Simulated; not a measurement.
# Y2Se6Ag2Ba2, r2SCAN: a self-consistent calculation at fixed positions

Program: an electronic-structure code (development build), plane waves with its own PAW datasets. The cell matches entry 1509225 of the Crystallography Open Database, at 1.023 times its volume per atom.

## Input

Lengths are in Å, energies in eV and positions fractional. Keys for the starting density, mixing and convergence are left out.

```yaml
crystal:
  lattice:
    - [4.271878, 0.0, 0.0]
    - [2.135939, -7.06941, 0.0]
    - [0.0, 0.0, -10.718495]
  atoms:
    - { symbol: "Y", position: [0.0, 0.0, 0.0] }
    - { symbol: "Y", position: [0.0, 0.0, 0.5] }
    - { symbol: Se, position: [0.63717, 0.72566, 0.95087] }
    - { symbol: Se, position: [0.36283, 0.27434, 0.45087] }
    - { symbol: Se, position: [0.36283, 0.27434, 0.04913] }
    - { symbol: Se, position: [0.63717, 0.72566, 0.54913] }
    - { symbol: Ag, position: [0.53155, 0.9369, 0.75] }
    - { symbol: Ag, position: [0.46845, 0.0631, 0.25] }
    - { symbol: Se, position: [0.0787, 0.8426, 0.25] }
    - { symbol: Se, position: [0.9213, 0.1574, 0.75] }
    - { symbol: Ba, position: [0.24967, 0.50066, 0.75] }
    - { symbol: Ba, position: [0.75033, 0.49934, 0.25] }
kpoints:
  mp_grid: { grid: [5, 3, 2], shift: [0.0, 0.5, 0.0] }
magnetization:
  spin_polarized: false
scf:
  occupations: { method: gaussian, width: 0.0136 }
  lower_state_search: "off"
hamiltonian:
  pseudopotentials: { kind: paw }
  xc: r2scan
basis:
  ecutwfc: 500
```

## Result

- Free energy: -67746.7392 eV per cell, -5645.5616 eV per atom (its zero depends on the PAW datasets)
- Energy extrapolated to zero smearing: -67746.7392 eV per cell
- Valence electrons: 176
- k-points at the start of the run: 16
- Spin: not polarised

Electrons near each atom are the smooth valence density's integral over a sphere (radii in Å: Y 1.40, Se 1.40, Ag 1.40, Ba 1.40). The spheres may overlap, only waves up to 11 Å⁻¹ are summed, and the values aren't ionic charges.

| Atom | Electrons |
|---|---|
| Y 1 | 8.71 |
| Y 2 | 8.71 |
| Se 3 | 15.12 |
| Se 4 | 15.12 |
| Se 5 | 15.12 |
| Se 6 | 15.12 |
| Ag 7 | 18.17 |
| Ag 8 | 18.17 |
| Se 9 | 15.20 |
| Se 10 | 15.20 |
| Ba 11 | 7.31 |
| Ba 12 | 7.31 |

Long-wave Fourier components of the smooth valence density, as its integral over the cell times exp(-iG·r), in electrons:

| h k l | d, Å | Re | Im |
|---|---|---|---|
| 0 1 0 | 7.069 | 42.2 | 0.00 |
| 0 1 1 | 5.901 | -6.35 | 0.00 |
| 0 1 -1 | 5.901 | 6.35 | 0.00 |
| 0 0 2 | 5.359 | -12.1 | 0.00 |
| 0 1 2 | 4.271 | -23.9 | 0.00 |
| 0 1 -2 | 4.271 | -23.9 | 0.00 |
| 1 0 0 | 4.089 | -26.7 | 0.00 |
| 1 1 0 | 4.089 | -26.7 | 0.00 |
| 1 0 1 | 3.821 | -19.5 | 0.00 |
| 1 0 -1 | 3.821 | 19.5 | 0.00 |
| 1 1 1 | 3.821 | 19.5 | 0.00 |
| 1 1 -1 | 3.821 | -19.5 | 0.00 |
| 0 2 0 | 3.535 | -14.9 | 0.00 |
| 0 2 1 | 3.357 | 6.56 | 0.00 |

This state isn't known to be the ground state.
